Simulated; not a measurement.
# Sn4, a composed functional: a self-consistent calculation at fixed positions

Program: an electronic-structure code (development build), plane waves with its own PAW datasets. The cell is disordered. It was generated, and needn't be a real material.

## Input

Lengths are in Å, energies in eV and positions fractional. Keys for the starting density, mixing and convergence are left out.

```yaml
crystal:
  lattice:
    - [4.301197, -0.058632, -0.033381]
    - [0.818176, 4.182696, 0.476728]
    - [0.455367, -0.036578, 3.973421]
  atoms:
    - { symbol: Sn, position: [0.574088, 0.238855, 0.069897] }
    - { symbol: Sn, position: [0.986937, 0.116401, 0.538897] }
    - { symbol: Sn, position: [0.98829, 0.675008, 0.06875] }
    - { symbol: Sn, position: [0.491725, 0.657463, 0.524304] }
kpoints:
  mp_grid: { grid: [4, 4, 5], shift: [0.5, 0.0, 0.5] }
magnetization:
  spin_polarized: false
scf:
  occupations: { method: fermi_dirac }
  lower_state_search: "off"
hamiltonian:
  pseudopotentials: { kind: paw }
  xc: { exchange: b88, correlation: pbe }
basis:
  ecutwfc: 420
```

## Result

- Free energy: -24169.5577 eV per cell, -6042.3894 eV per atom (its zero depends on the PAW datasets)
- Energy extrapolated to zero smearing: -24169.5321 eV per cell
- Valence electrons: 56
- k-points at the start of the run: 40
- Spin: not polarised

Electrons near each atom are the smooth valence density's integral over a sphere (radii in Å: Sn 1.40). The spheres may overlap, only waves up to 11 Å⁻¹ are summed, and the values aren't ionic charges.

| Atom | Electrons |
|---|---|
| Sn 1 | 12.84 |
| Sn 2 | 12.80 |
| Sn 3 | 12.78 |
| Sn 4 | 12.78 |

Long-wave Fourier components of the smooth valence density, as its integral over the cell times exp(-iG·r), in electrons:

| h k l | d, Å | Re | Im |
|---|---|---|---|
| 1 0 0 | 4.218 | 1.05 | 5.71 |
| 0 1 0 | 4.197 | -1.95 | 0.62 |
| 0 0 1 | 3.954 | -1.46 | -4.48 |
| 1 1 0 | 3.257 | 10.9 | 3.20 |
| 0 1 1 | 3.045 | -4.50 | -0.12 |
| 1 0 1 | 3.018 | 2.67 | 4.08 |
| 1 0 -1 | 2.768 | -0.71 | 2.98 |
| 1 -1 0 | 2.756 | 2.23 | -1.46 |
| 0 1 -1 | 2.736 | -3.83 | -3.97 |
| 1 1 1 | 2.722 | -3.44 | 24.9 |
| 1 1 -1 | 2.348 | -15.9 | 16.9 |
| 1 -1 -1 | 2.275 | -5.65 | -23.3 |
| 1 -1 1 | 2.247 | -18.3 | -15.4 |
| 2 0 0 | 2.109 | 19.9 | -2.16 |

This state isn't known to be the ground state.
